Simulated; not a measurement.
# Rh2TbGe2, PBE: a self-consistent calculation at fixed positions

Program: an electronic-structure code (development build), plane waves with its own PAW datasets. The cell matches entry 1537995 of the Crystallography Open Database, at 0.964 times its volume per atom.

## Input

Lengths are in Å, energies in eV and positions fractional. Keys for the starting density, mixing and convergence are left out.

```yaml
crystal:
  lattice:
    - [-2.03203771, 2.03203771, 5.08750326]
    - [2.03203771, -2.03203771, 5.08750326]
    - [2.03203771, 2.03203771, -5.08750326]
  atoms:
    - { symbol: Rh, position: [0.75, 0.25, 0.5], spin: 1.0 }
    - { symbol: Rh, position: [0.25, 0.75, 0.5], spin: 1.0 }
    - { symbol: Tb, position: [0.0, 0.0, 0.0], spin: 6.0 }
    - { symbol: Ge, position: [0.38, 0.38, 0.0] }
    - { symbol: Ge, position: [0.62, 0.62, 0.0] }
kpoints:
  mp_grid: { grid: [5, 5, 6], shift: [0.0, 0.0, 0.0] }
magnetization:
  spin_polarized: true
scf:
  occupations: { method: tetrahedron }
hamiltonian:
  pseudopotentials: { kind: paw }
  xc: pbe
basis:
  ecutwfc: 420
```

## Result

- Free energy: -31343.6819 eV per cell, -6268.7364 eV per atom (its zero depends on the PAW datasets)
- Valence electrons: 81
- k-points at the start of the run: 76 (the crystal's symmetry wasn't imposed)
- Spin: collinear
- Total spin moment of the cell: about 6.0 μB

Electrons near each atom are the smooth valence density's integral over a sphere (radii in Å: Rh 1.40, Tb 1.40, Ge 1.40). The spheres may overlap, only waves up to 11 Å⁻¹ are summed, and the values aren't ionic charges. The spin moments are the program's own, from other spheres that don't overlap.

| Atom | Electrons | Spin moment, μB |
|---|---|---|
| Rh 1 | 16.56 | 0.03 |
| Rh 2 | 16.56 | 0.03 |
| Tb 3 | 16.80 | 5.85 |
| Ge 4 | 13.53 | 0.00 |
| Ge 5 | 13.53 | 0.00 |

Long-wave Fourier components of the smooth valence density, as its integral over the cell times exp(-iG·r), in electrons:

| h k l | d, Å | Re | Im |
|---|---|---|---|
| 1 1 -1 | 5.088 | -11.7 | 0.00 |
| 0 1 0 | 3.774 | -2.38 | 0.00 |
| 0 1 -1 | 3.774 | -2.37 | 0.00 |
| 1 0 0 | 3.774 | -2.37 | 0.00 |
| 1 0 -1 | 3.774 | -2.38 | 0.00 |
| 0 0 1 | 2.874 | 9.29 | 0.00 |
| 1 -1 0 | 2.874 | 9.29 | 0.00 |
| 1 2 -2 | 2.604 | 21.5 | 0.00 |
| 1 2 -1 | 2.604 | 21.5 | 0.00 |
| 2 1 -2 | 2.604 | 21.5 | 0.00 |
| 2 1 -1 | 2.604 | 21.5 | 0.00 |
| 2 2 -2 | 2.544 | 10.8 | 0.00 |
| 0 2 -1 | 2.502 | 28.8 | 0.00 |
| 1 1 0 | 2.502 | 28.8 | 0.00 |

This state isn't known to be the ground state. An open f shell has many self-consistent states, and a run often ends in a higher one.
